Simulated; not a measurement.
# Ba2CaO, PBE: a self-consistent calculation at fixed positions

Program: an electronic-structure code (development build), plane waves with its own PAW datasets. The system is an isolated atom, molecule or cluster in a periodic box.

## Input

Lengths are in Å, energies in eV and positions fractional. Keys for the starting density, mixing and convergence are left out.

```yaml
crystal:
  lattice:
    - [17.281576, 0.0, 0.0]
    - [0.0, 17.281576, 0.0]
    - [0.0, 0.0, 17.281576]
  atoms:
    - { symbol: Ba, position: [0.5, 0.5, 0.5] }
    - { symbol: Ca, position: [0.381705199, 0.618294801, 0.381705199] }
    - { symbol: O, position: [0.508233318, 0.618294801, 0.381705199] }
    - { symbol: Ba, position: [0.263410397, 0.5, 0.5] }
kpoints:
  mp_grid: { grid: [1, 1, 1], shift: [0.0, 0.0, 0.0] }
magnetization:
  spin_polarized: true
scf:
  occupations: { method: fermi_dirac }
hamiltonian:
  pseudopotentials: { kind: paw }
  xc: pbe
total_charge: 1
basis:
  ecutwfc: 420
```

## Result

- Free energy: -14276.8654 eV per cell, -3569.2164 eV per atom (its zero depends on the PAW datasets)
- Energy extrapolated to zero smearing: -14276.7867 eV per cell
- Valence electrons: 35
- k-points at the start of the run: 1
- Spin: collinear
- Total spin moment of the cell: about 0.9 μB

Electrons near each atom are the smooth valence density's integral over a sphere (radii in Å: Ba 1.40, Ca 1.40, O 0.95). The spheres may overlap, only waves up to 11 Å⁻¹ are summed, and the values aren't ionic charges. The spin moments are the program's own, from other spheres that don't overlap.

| Atom | Electrons | Spin moment, μB |
|---|---|---|
| Ba 1 | 7.30 | 0.03 |
| Ca 2 | 8.50 | 0.01 |
| O 3 | 5.42 | 0.02 |
| Ba 4 | 7.32 | 0.20 |

Long-wave Fourier components of the smooth valence density, as its integral over the cell times exp(-iG·r), in electrons:

| h k l | d, Å | Re | Im |
|---|---|---|---|
| 0 0 1 | 17.282 | -30.0 | -10.8 |
| 0 1 0 | 17.282 | -30.0 | 10.8 |
| 1 0 0 | 17.282 | -23.3 | -15.2 |
| 0 1 1 | 12.220 | 33.3 | 0.00 |
| 0 1 -1 | 12.220 | 19.0 | -15.8 |
| 1 0 1 | 12.220 | 15.4 | 22.2 |
| 1 0 -1 | 12.220 | 23.2 | 4.36 |
| 1 1 0 | 12.220 | 23.2 | 4.36 |
| 1 -1 0 | 12.220 | 15.4 | 22.2 |
| 1 1 1 | 9.977 | -22.3 | -14.4 |
| 1 1 -1 | 9.977 | -16.2 | 3.77 |
| 1 -1 1 | 9.977 | -4.70 | -22.3 |
| 1 -1 -1 | 9.977 | -22.3 | -14.4 |
| 0 0 2 | 8.641 | 17.9 | 15.2 |

This state isn't known to be the ground state.
